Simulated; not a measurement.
# Ag3Sr3As3, a composed functional: a self-consistent calculation at fixed positions

Program: an electronic-structure code (development build), plane waves with its own PAW datasets. The cell is a known structure type with other elements put in, at an estimated volume. It was generated, and needn't be a real material.

## Input

Lengths are in Å, energies in eV and positions fractional. Keys for the starting density, mixing and convergence are left out.

```yaml
crystal:
  lattice:
    - [7.319881, 0.0, 0.0]
    - [-3.659941, 6.339206, 0.0]
    - [0.0, 0.0, 4.338686]
  atoms:
    - { symbol: Ag, position: [0.2492, 0.0, 0.0] }
    - { symbol: Ag, position: [0.7508, 0.7508, 0.0] }
    - { symbol: Ag, position: [0.0, 0.2492, 0.0] }
    - { symbol: Sr, position: [0.5854, 0.0, 0.5] }
    - { symbol: Sr, position: [0.4146, 0.4146, 0.5] }
    - { symbol: Sr, position: [0.0, 0.5854, 0.5] }
    - { symbol: As, position: [0.3333, 0.6667, 0.0] }
    - { symbol: As, position: [0.6667, 0.3333, 0.0] }
    - { symbol: As, position: [0.0, 0.0, 0.5] }
kpoints:
  mp_grid: { grid: [3, 3, 4], shift: [0.0, 0.0, 0.0] }
magnetization:
  spin_polarized: false
scf:
  occupations: { method: fermi_dirac }
  lower_state_search: "off"
hamiltonian:
  pseudopotentials: { kind: paw }
  xc: { exchange: r2scan, correlation: pbesol }
basis:
  ecutwfc: 500
```

## Result

- Free energy: -48141.7559 eV per cell, -5349.0840 eV per atom (its zero depends on the PAW datasets)
- Energy extrapolated to zero smearing: -48141.7525 eV per cell
- Valence electrons: 132
- k-points at the start of the run: 12
- Spin: not polarised

Electrons near each atom are the smooth valence density's integral over a sphere (radii in Å: Ag 1.40, Sr 1.40, As 1.40). The spheres may overlap, only waves up to 11 Å⁻¹ are summed, and the values aren't ionic charges.

| Atom | Electrons |
|---|---|
| Ag 1 | 18.06 |
| Ag 2 | 18.06 |
| Ag 3 | 18.06 |
| Sr 4 | 8.12 |
| Sr 5 | 8.11 |
| Sr 6 | 8.12 |
| As 7 | 14.26 |
| As 8 | 14.26 |
| As 9 | 14.18 |

Long-wave Fourier components of the smooth valence density, as the integral over the cell of the density times exp(-iG·r), in electrons:

| h k l | d, Å | Re | Im |
|---|---|---|---|
| 0 1 0 | 6.339 | 11.5 | 0.00 |
| 1 0 0 | 6.339 | 11.5 | 0.00 |
| 1 -1 0 | 6.339 | 11.5 | 0.00 |
| 0 0 1 | 4.339 | 39.1 | 0.00 |
| 1 1 0 | 3.660 | 13.1 | -17.6 |
| 1 -2 0 | 3.660 | 13.1 | -17.6 |
| 2 -1 0 | 3.660 | 13.1 | 17.6 |
| 0 1 1 | 3.580 | -4.29 | 0.00 |
| 0 1 -1 | 3.580 | -4.29 | 0.00 |
| 1 0 1 | 3.580 | -4.29 | 0.00 |
| 1 0 -1 | 3.580 | -4.29 | 0.00 |
| 1 -1 1 | 3.580 | -4.30 | 0.00 |
| 1 -1 -1 | 3.580 | -4.30 | 0.00 |
| 0 2 0 | 3.170 | -3.65 | 0.00 |

This state isn't known to be the ground state.
